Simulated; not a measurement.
# C2Nd, r2SCAN: a self-consistent calculation at fixed positions

Program: an electronic-structure code (development build), plane waves with its own PAW datasets. The cell matches entry 1528323 of the Crystallography Open Database, at 1.022 times its volume per atom.

## Input

Lengths are in Å, energies in eV and positions fractional. Keys for the starting density, mixing and convergence are left out.

```yaml
crystal:
  lattice:
    - [0.0, 3.847532, 0.0]
    - [3.847532, 0.0, 0.0]
    - [1.923766, 1.923766, -3.218027]
  atoms:
    - { symbol: C, position: [0.399, 0.399, 0.202] }
    - { symbol: C, position: [0.601, 0.601, 0.798] }
    - { symbol: Nd, position: [0.0, 0.0, 0.0] }
kpoints:
  mp_grid: { grid: [5, 5, 6], shift: [0.0, 0.0, 0.5] }
magnetization:
  spin_polarized: false
scf:
  occupations: { method: fermi_dirac, width: 0.0485 }
  lower_state_search: standard
hamiltonian:
  pseudopotentials: { kind: paw }
  xc: r2scan
basis:
  ecutwfc: 500
```

## Result

- Free energy: -7846.6411 eV per cell, -2615.5470 eV per atom (its zero depends on the PAW datasets)
- Energy extrapolated to zero smearing: -7846.5845 eV per cell
- Valence electrons: 22
- k-points at the start of the run: 45
- Spin: not polarised

Electrons near each atom are the smooth valence density's integral over a sphere (radii in Å: C 1.06, Nd 1.40). The spheres may overlap, only waves up to 11 Å⁻¹ are summed, and the values aren't ionic charges.

| Atom | Electrons |
|---|---|
| C 1 | 4.20 |
| C 2 | 4.20 |
| Nd 3 | 11.47 |

Long-wave Fourier components of the smooth valence density, as its integral over the cell times exp(-iG·r), in electrons:

| h k l | d, Å | Re | Im |
|---|---|---|---|
| 0 1 0 | 3.302 | 3.11 | 0.00 |
| 0 1 1 | 3.302 | 3.12 | 0.00 |
| 1 0 0 | 3.302 | 3.11 | 0.00 |
| 1 0 1 | 3.302 | 3.12 | 0.00 |
| 0 0 1 | 3.218 | 8.34 | 0.00 |
| 1 1 1 | 2.721 | 10.1 | 0.00 |
| 1 -1 0 | 2.721 | 10.1 | 0.00 |
| 1 1 0 | 2.078 | 4.22 | 0.00 |
| 1 1 2 | 2.078 | 4.26 | 0.00 |
| 1 -1 1 | 2.078 | 4.24 | 0.00 |
| 1 -1 -1 | 2.078 | 4.24 | 0.00 |
| 0 2 1 | 1.924 | 5.04 | 0.00 |
| 2 0 1 | 1.924 | 5.04 | 0.00 |
| 0 1 2 | 1.874 | 3.22 | 0.00 |

This state isn't known to be the ground state.
